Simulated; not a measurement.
# SbH4, a composed functional: a self-consistent calculation at fixed positions

Program: an electronic-structure code (development build), plane waves with its own PAW datasets. The system is an isolated atom, molecule or cluster in a periodic box.

## Input

Lengths are in Å, energies in eV and positions fractional. Keys for the starting density, mixing and convergence are left out.

```yaml
crystal:
  lattice:
    - [10.1369, 0.0, 0.0]
    - [0.0, 12.035781, 0.0]
    - [0.0, 0.0, 12.016135]
  atoms:
    - { symbol: Sb, position: [0.49715339, 0.499982816, 0.500672759], spin: 1.0 }
    - { symbol: H, position: [0.519876967, 0.537950665, 0.370531139] }
    - { symbol: H, position: [0.537552407, 0.625005958, 0.541755447] }
    - { symbol: H, position: [0.476310519, 0.463514226, 0.629468861] }
    - { symbol: H, position: [0.462447593, 0.374994042, 0.45864801] }
kpoints:
  mp_grid: { grid: [1, 1, 1], shift: [0, 0, 0] }
magnetization:
  spin_polarized: true
scf:
  occupations: { method: fermi_dirac, width: 0.0936 }
hamiltonian:
  pseudopotentials: { kind: paw }
  xc:
    exchange: hjs_pbesol
    correlation: pbesol
    exx: { coeff: 0.224, omega: 0.175 }
basis:
  ecutwfc: 420
```

## Result

- Free energy: -6488.4076 eV per cell, -1297.6815 eV per atom (its zero depends on the PAW datasets)
- Valence electrons: 19
- k-points at the start of the run: 1
- Spin: collinear
- Total spin moment of the cell: about 1.0 μB

Electrons near each atom are the smooth valence density's integral over a sphere (radii in Å: Sb 1.40, H 0.66). The spheres may overlap, only waves up to 11 Å⁻¹ are summed, and the values aren't ionic charges. The spin moments are the program's own, from other spheres that don't overlap.

| Atom | Electrons | Spin moment, μB |
|---|---|---|
| Sb 1 | 13.58 | 0.04 |
| H 2 | 0.71 | -0.01 |
| H 3 | 0.72 | -0.01 |
| H 4 | 0.72 | -0.01 |
| H 5 | 0.72 | -0.01 |

Long-wave Fourier components of the smooth valence density, as its integral over the cell times exp(-iG·r), in electrons:

| h k l | d, Å | Re | Im |
|---|---|---|---|
| 0 1 0 | 12.036 | -17.6 | 0.01 |
| 0 0 1 | 12.016 | -17.6 | 0.06 |
| 1 0 0 | 10.137 | -18.0 | -0.27 |
| 0 1 1 | 8.504 | 16.3 | -0.07 |
| 0 1 -1 | 8.504 | 16.3 | 0.05 |
| 1 1 0 | 7.753 | 16.3 | 0.25 |
| 1 -1 0 | 7.753 | 17.1 | 0.28 |
| 1 0 1 | 7.748 | 16.7 | 0.20 |
| 1 0 -1 | 7.748 | 16.6 | 0.31 |
| 1 1 1 | 6.515 | -15.2 | -0.20 |
| 1 1 -1 | 6.515 | -15.0 | -0.28 |
| 1 -1 1 | 6.515 | -16.0 | -0.20 |
| 1 -1 -1 | 6.515 | -15.7 | -0.31 |
| 0 2 0 | 6.018 | 14.3 | -0.02 |

This state isn't known to be the ground state.
